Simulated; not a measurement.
# GaNb4S8, PBE: a self-consistent calculation at fixed positions

Program: an electronic-structure code (development build), plane waves with its own PAW datasets. The cell is a slab in vacuum. It was generated, and needn't be a real material.

## Input

Lengths are in Å, energies in eV and positions fractional. Keys for the starting density, mixing and convergence are left out.

```yaml
crystal:
  lattice:
    - [7.0983, 0.0, 0.0]
    - [3.745447, -6.179166, 0.0]
    - [0.0, 0.0, 18.74298054]
  atoms:
    - { symbol: Ga, position: [0.077272, 0.096154, 0.43795896] }
    - { symbol: Nb, position: [0.900439, 0.902029, 0.61752337] }
    - { symbol: Nb, position: [0.467632, 0.95368, 0.61982642] }
    - { symbol: Nb, position: [0.879951, 0.51471, 0.6053241] }
    - { symbol: Nb, position: [0.75602, 0.738276, 0.48292153] }
    - { symbol: S, position: [0.573536, 0.605379, 0.55147388] }
    - { symbol: S, position: [0.098151, 0.62894, 0.55490876] }
    - { symbol: S, position: [0.576849, 0.156249, 0.55264291] }
    - { symbol: S, position: [0.426695, 0.415822, 0.40808795] }
    - { symbol: S, position: [0.907616, 0.924767, 0.38017359] }
    - { symbol: S, position: [0.433323, 0.934672, 0.38968111] }
    - { symbol: S, position: [0.898857, 0.439757, 0.38565772] }
    - { symbol: S, position: [0.048418, 0.095752, 0.54903738] }
kpoints:
  mp_grid: { grid: [3, 3, 1], shift: [0.0, 0.5, 0.0] }
magnetization:
  spin_polarized: false
scf:
  occupations: { method: fermi_dirac }
hamiltonian:
  pseudopotentials: { kind: paw }
  xc: pbe
basis:
  ecutwfc: 420
efield:
  axis: 3
  dipole_correction: true
```

## Result

- Free energy: -29205.0637 eV per cell, -2246.5434 eV per atom (its zero depends on the PAW datasets)
- Energy extrapolated to zero smearing: -29204.7953 eV per cell
- Valence electrons: 113
- k-points at the start of the run: 5
- Spin: not polarised

Electrons near each atom are the smooth valence density's integral over a sphere (radii in Å: Ga 1.40, Nb 1.40, S 1.32). The spheres may overlap, only waves up to 11 Å⁻¹ are summed, and the values aren't ionic charges.

| Atom | Electrons |
|---|---|
| Ga 1 | 12.37 |
| Nb 2 | 11.69 |
| Nb 3 | 11.24 |
| Nb 4 | 11.69 |
| Nb 5 | 11.29 |
| S 6 | 5.65 |
| S 7 | 5.81 |
| S 8 | 5.37 |
| S 9 | 4.74 |
| S 10 | 5.02 |
| S 11 | 5.10 |
| S 12 | 5.12 |
| S 13 | 5.51 |

Long-wave Fourier components of the smooth valence density, as the integral over the cell of the density times exp(-iG·r), in electrons:

| h k l | d, Å | Re | Im |
|---|---|---|---|
| 0 0 1 | 18.743 | -93.6 | 11.4 |
| 0 0 2 | 9.371 | 47.2 | -16.1 |
| 0 0 3 | 6.248 | 0.82 | 12.5 |
| 1 1 0 | 6.239 | -17.2 | -10.1 |
| 0 1 0 | 6.179 | 16.7 | 14.4 |
| 1 0 0 | 6.070 | 15.7 | 18.7 |
| 1 1 1 | 5.920 | 9.69 | 0.75 |
| 1 1 -1 | 5.920 | 17.3 | 17.8 |
| 0 1 1 | 5.869 | -20.8 | -9.66 |
| 0 1 -1 | 5.869 | -4.57 | -13.5 |
| 1 0 1 | 5.775 | -20.5 | -16.0 |
| 1 0 -1 | 5.775 | -6.33 | -14.7 |
| 1 1 2 | 5.193 | 1.52 | 5.19 |
| 1 1 -2 | 5.193 | -11.8 | -19.1 |

This state isn't known to be the ground state.
